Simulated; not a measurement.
# B3LiCa4N6, a composed functional: a self-consistent calculation at fixed positions

Program: an electronic-structure code (development build), plane waves with its own PAW datasets. The cell is strained, with displaced atoms. It was generated, and needn't be a real material.

## Input

Lengths are in Å, energies in eV and positions fractional. Keys for the starting density, mixing and convergence are left out.

```yaml
crystal:
  lattice:
    - [-3.640909, 3.503306, 3.838012]
    - [3.439031, -3.396443, 3.529272]
    - [3.751268, 3.506803, -3.731149]
  atoms:
    - { symbol: B, position: [0.003624, 0.523076, 0.519149] }
    - { symbol: B, position: [0.496401, 0.014636, 0.521798] }
    - { symbol: B, position: [0.497751, 0.533852, 0.013282] }
    - { symbol: Li, position: [0.018739, 0.016897, 0.031423] }
    - { symbol: Ca, position: [0.504102, 0.487598, 0.506108] }
    - { symbol: Ca, position: [0.475185, 0.98117, 0.981812] }
    - { symbol: Ca, position: [0.965437, 0.986816, 0.491048] }
    - { symbol: Ca, position: [0.012773, 0.49826, 0.968882] }
    - { symbol: "N", position: [0.978399, 0.298432, 0.29725] }
    - { symbol: "N", position: [0.305377, 0.0139, 0.310931] }
    - { symbol: "N", position: [0.002864, 0.697416, 0.705482] }
    - { symbol: "N", position: [0.693011, 0.029783, 0.675671] }
    - { symbol: "N", position: [0.321413, 0.308944, 0.012079] }
    - { symbol: "N", position: [0.701452, 0.672638, 0.006025] }
kpoints:
  mp_grid: { grid: [4, 4, 4], shift: [0.0, 0.5, 0.0] }
magnetization:
  spin_polarized: false
scf:
  occupations: { method: fermi_dirac, width: 0.0207 }
  lower_state_search: "off"
hamiltonian:
  pseudopotentials: { kind: paw }
  xc:
    exchange: { pbe: { weight: 1.0, kappa: 1.199, mu: 0.1449 } }
    correlation: lyp
basis:
  ecutwfc: 420
```

## Result

- Free energy: -10153.5557 eV per cell, -725.2540 eV per atom (its zero depends on the PAW datasets)
- Energy extrapolated to zero smearing: -10153.5557 eV per cell
- Valence electrons: 82
- k-points at the start of the run: 32
- Spin: not polarised

Electrons near each atom are the smooth valence density's integral over a sphere (radii in Å: B 1.15, Li 1.40, Ca 1.40, N 1.02). The spheres may overlap, only waves up to 11 Å⁻¹ are summed, and the values aren't ionic charges.

| Atom | Electrons |
|---|---|
| B 1 | 4.06 |
| B 2 | 4.78 |
| B 3 | 4.00 |
| Li 4 | 3.22 |
| Ca 5 | 8.50 |
| Ca 6 | 8.51 |
| Ca 7 | 8.50 |
| Ca 8 | 8.58 |
| N 9 | 4.85 |
| N 10 | 5.02 |
| N 11 | 5.18 |
| N 12 | 5.28 |
| N 13 | 4.93 |
| N 14 | 5.06 |

Long-wave Fourier components of the smooth valence density, as its integral over the cell times exp(-iG·r), in electrons:

| h k l | d, Å | Re | Im |
|---|---|---|---|
| 1 0 -1 | 5.288 | 2.83 | -4.01 |
| 1 0 0 | 5.153 | 2.79 | 0.38 |
| 0 0 1 | 5.097 | 2.89 | 1.42 |
| 0 1 0 | 5.000 | 2.73 | -0.43 |
| 0 1 -1 | 4.996 | 1.74 | 3.02 |
| 1 -1 0 | 4.935 | 2.17 | -1.25 |
| 1 1 -1 | 3.678 | -8.21 | -2.71 |
| 1 -1 -1 | 3.590 | -8.98 | 3.76 |
| 1 -1 1 | 3.503 | -8.17 | -4.31 |
| 2 0 -1 | 3.038 | -9.87 | -3.10 |
| 1 1 -2 | 3.007 | -10.1 | 3.95 |
| 1 0 -2 | 3.004 | -11.5 | -1.89 |
| 2 -1 -1 | 2.967 | -8.24 | -0.37 |
| 1 1 0 | 2.958 | -8.12 | 0.81 |

This state isn't known to be the ground state.
